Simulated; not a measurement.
# Ag2O4Fe2, PBE +U: a self-consistent calculation at fixed positions

Program: an electronic-structure code (development build), plane waves with its own PAW datasets. The cell matches entry 4331398 of the Crystallography Open Database, at 0.971 times its volume per atom.

## Input

Lengths are in Å, energies in eV and positions fractional. Keys for the starting density, mixing and convergence are left out.

```yaml
crystal:
  lattice:
    - [1.50492676, 0.86886729, 6.13703695]
    - [-3.00985352, 1.73773458, 12.27407389]
    - [0.0, -1.73774449, 6.13703695]
  atoms:
    - { symbol: Ag, position: [0.0, 0.0, 0.0] }
    - { symbol: Ag, position: [0.0, 0.5, 0.0] }
    - { symbol: O, position: [0.1112, 0.0556, 0.1112] }
    - { symbol: O, position: [0.1112, 0.5556, 0.1112] }
    - { symbol: O, position: [0.8888, 0.4444, 0.8888] }
    - { symbol: O, position: [0.8888, 0.9444, 0.8888] }
    - { symbol: Fe, position: [0.5, 0.25, 0.5] }
    - { symbol: Fe, position: [0.5, 0.75, 0.5] }
kpoints:
  mp_grid: { grid: [7, 4, 7], shift: [0.0, 0.0, 0.0] }
magnetization:
  spin_polarized: true
scf:
  occupations: { method: tetrahedron }
hamiltonian:
  pseudopotentials: { kind: paw }
  xc: pbe
  hubbard:
    projectors: all-electron-ortho-atomic
    sites: [{ species: Fe, l: d, u: 3.61, j: 0.48 }]
basis:
  ecutwfc: 420
```

## Result

- Free energy: -26405.6939 eV per cell, -3300.7117 eV per atom (its zero depends on the PAW datasets)
- Valence electrons: 94
- k-points at the start of the run: 99 (the crystal's symmetry wasn't imposed)
- Spin: collinear
- Total spin moment of the cell: about 0.0 μB

Electrons near each atom are the smooth valence density's integral over a sphere (radii in Å: Ag 1.40, O 0.95, Fe 1.40). The spheres may overlap, only waves up to 11 Å⁻¹ are summed, and the values aren't ionic charges. The spin moments are the program's own, from other spheres that don't overlap.

| Atom | Electrons | Spin moment, μB |
|---|---|---|
| Ag 1 | 18.20 | 0.00 |
| Ag 2 | 18.20 | 0.00 |
| O 3 | 5.74 | -0.09 |
| O 4 | 5.74 | 0.09 |
| O 5 | 5.74 | -0.09 |
| O 6 | 5.74 | 0.09 |
| Fe 7 | 15.87 | -3.85 |
| Fe 8 | 15.87 | 3.85 |

Long-wave Fourier components of the smooth valence density, as its integral over the cell times exp(-iG·r), in electrons:

| h k l | d, Å | Re | Im |
|---|---|---|---|
| 1 2 1 | 6.137 | -6.00 | 0.00 |
| 2 4 2 | 3.068 | 39.4 | 0.00 |
| 0 0 1 | 2.581 | 14.1 | 0.00 |
| 1 0 0 | 2.581 | 14.1 | 0.00 |
| 0 2 0 | 2.581 | 14.1 | 0.00 |
| 1 2 0 | 2.508 | 44.4 | 0.00 |
| 1 0 1 | 2.508 | 44.3 | 0.00 |
| 0 2 1 | 2.508 | 44.4 | 0.00 |
| 1 2 2 | 2.268 | 24.9 | 0.00 |
| 2 2 1 | 2.268 | 24.9 | 0.00 |
| 1 4 1 | 2.268 | 24.9 | 0.00 |
| 2 4 1 | 2.127 | -11.8 | 0.00 |
| 2 2 2 | 2.127 | -11.8 | 0.00 |
| 1 4 2 | 2.127 | -11.8 | 0.00 |

This state isn't known to be the ground state.
